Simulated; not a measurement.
# Eu2Se2H2, PBE: a self-consistent calculation at fixed positions

Program: an electronic-structure code (development build), plane waves with its own PAW datasets. The cell is a known structure type with other elements put in, at an estimated volume. It was generated, and needn't be a real material.

## Input

Lengths are in Å, energies in eV and positions fractional. Keys for the starting density, mixing and convergence are left out.

```yaml
crystal:
  lattice:
    - [-7.35161859, 0.0, 0.0]
    - [0.0, -3.35432906, 3.29246484]
    - [0.0, 3.35432906, 3.29246484]
  atoms:
    - { symbol: Eu, position: [0.5, 0.50166, 0.50166] }
    - { symbol: Eu, position: [0.0, 0.50166, 0.50166] }
    - { symbol: Se, position: [0.25, 0.47534, 0.99876] }
    - { symbol: Se, position: [0.75, 0.99876, 0.47534] }
    - { symbol: H, position: [0.75, 0.98349, 0.13309] }
    - { symbol: H, position: [0.25, 0.13309, 0.98349] }
kpoints:
  mp_grid: { grid: [3, 4, 4], shift: [0.0, 0.0, 0.0] }
magnetization:
  spin_polarized: true
scf:
  occupations: { method: cold, width: 0.0853 }
hamiltonian:
  pseudopotentials: { kind: paw }
  xc: pbe
basis:
  ecutwfc: 420
```

## Result

- Free energy: -28505.8098 eV per cell, -4750.9683 eV per atom (its zero depends on the PAW datasets)
- Energy extrapolated to zero smearing: -28505.8096 eV per cell
- Valence electrons: 68
- k-points at the start of the run: 14
- Spin: collinear
- Total spin moment of the cell: about 15.0 μB

Electrons near each atom are the smooth valence density's integral over a sphere (radii in Å: Eu 1.40, Se 1.40, H 0.66). The spheres may overlap, only waves up to 11 Å⁻¹ are summed, and the values aren't ionic charges. The spin moments are the program's own, from other spheres that don't overlap.

| Atom | Electrons | Spin moment, μB |
|---|---|---|
| Eu 1 | 14.86 | 6.92 |
| Eu 2 | 14.86 | 6.92 |
| Se 3 | 15.19 | -0.01 |
| Se 4 | 15.19 | -0.01 |
| H 5 | 0.61 | 0.00 |
| H 6 | 0.61 | 0.00 |

Long-wave Fourier components of the smooth valence density, as its integral over the cell times exp(-iG·r), in electrons:

| h k l | d, Å | Re | Im |
|---|---|---|---|
| 0 0 1 | 4.699 | -24.5 | -2.19 |
| 0 1 0 | 4.699 | -24.5 | -2.19 |
| 1 0 1 | 3.959 | 2.67 | -25.4 |
| 1 0 -1 | 3.959 | -2.67 | -25.4 |
| 1 1 0 | 3.959 | -2.67 | 25.4 |
| 1 -1 0 | 3.959 | 2.67 | 25.4 |
| 2 0 0 | 3.676 | -3.35 | 0.00 |
| 0 1 -1 | 3.354 | -0.87 | 0.00 |
| 0 1 1 | 3.292 | -0.68 | -5.08 |
| 1 1 -1 | 3.052 | -4.26 | 0.00 |
| 1 -1 1 | 3.052 | 4.26 | 0.00 |
| 2 0 1 | 2.895 | -20.0 | 2.15 |
| 2 0 -1 | 2.895 | -20.0 | -2.15 |
| 2 1 0 | 2.895 | -20.0 | 2.15 |

This state isn't known to be the ground state.
